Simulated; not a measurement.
# RbZn4As3, a composed functional: a self-consistent calculation at fixed positions

Program: an electronic-structure code (development build), plane waves with its own PAW datasets. The cell is strained, with displaced atoms. It was generated, and needn't be a real material.

## Input

Lengths are in Å, energies in eV and positions fractional. Keys for the starting density, mixing and convergence are left out.

```yaml
crystal:
  lattice:
    - [4.167018, 0.020888, -0.006775]
    - [0.020888, 4.247146, -0.046689]
    - [-0.016819, -0.1159, 10.068007]
  atoms:
    - { symbol: Rb, position: [0.991107, 0.994713, 0.498736] }
    - { symbol: Zn, position: [0.066048, 0.427053, 0.170973] }
    - { symbol: Zn, position: [0.487775, 0.988027, 0.16025] }
    - { symbol: Zn, position: [0.983393, 0.475369, 0.825589] }
    - { symbol: Zn, position: [0.515476, 0.026315, 0.825786] }
    - { symbol: As, position: [0.472637, 0.477777, 0.313523] }
    - { symbol: As, position: [0.548195, 0.496402, 0.7089] }
    - { symbol: As, position: [0.035502, 0.962188, 0.984641] }
kpoints:
  mp_grid: { grid: [4, 4, 2], shift: [0.0, 0.5, 0.0] }
magnetization:
  spin_polarized: false
scf:
  occupations: { method: fermi_dirac }
  lower_state_search: "off"
hamiltonian:
  pseudopotentials: { kind: paw }
  xc: { exchange: pbe, correlation: pbe }
basis:
  ecutwfc: 420
```

## Result

- Free energy: -31112.9587 eV per cell, -3889.1198 eV per atom (its zero depends on the PAW datasets)
- Energy extrapolated to zero smearing: -31112.9551 eV per cell
- Valence electrons: 102
- k-points at the start of the run: 16
- Spin: not polarised

Electrons near each atom are the smooth valence density's integral over a sphere (radii in Å: Rb 1.40, Zn 1.40, As 1.40). The spheres may overlap, only waves up to 11 Å⁻¹ are summed, and the values aren't ionic charges.

| Atom | Electrons |
|---|---|
| Rb 1 | 7.46 |
| Zn 2 | 11.32 |
| Zn 3 | 11.17 |
| Zn 4 | 11.48 |
| Zn 5 | 11.37 |
| As 6 | 14.16 |
| As 7 | 14.39 |
| As 8 | 14.14 |

Long-wave Fourier components of the smooth valence density, as its integral over the cell times exp(-iG·r), in electrons:

| h k l | d, Å | Re | Im |
|---|---|---|---|
| 0 0 1 | 10.066 | 19.0 | 2.58 |
| 0 0 2 | 5.033 | -23.1 | 4.26 |
| 0 1 0 | 4.246 | -5.69 | -5.68 |
| 1 0 0 | 4.167 | -6.81 | -3.51 |
| 0 1 -1 | 3.944 | 16.3 | 0.42 |
| 0 1 1 | 3.881 | 12.4 | 0.10 |
| 1 0 -1 | 3.854 | 22.9 | -5.54 |
| 1 0 1 | 3.846 | 1.59 | -3.10 |
| 0 0 3 | 3.355 | -12.0 | -3.66 |
| 0 1 -2 | 3.282 | 32.0 | 8.89 |
| 1 0 -2 | 3.215 | 31.7 | -3.09 |
| 0 1 2 | 3.210 | 31.6 | 5.73 |
| 1 0 2 | 3.205 | 28.2 | -1.56 |
| 1 1 0 | 2.989 | 0.61 | -0.81 |

This state isn't known to be the ground state.
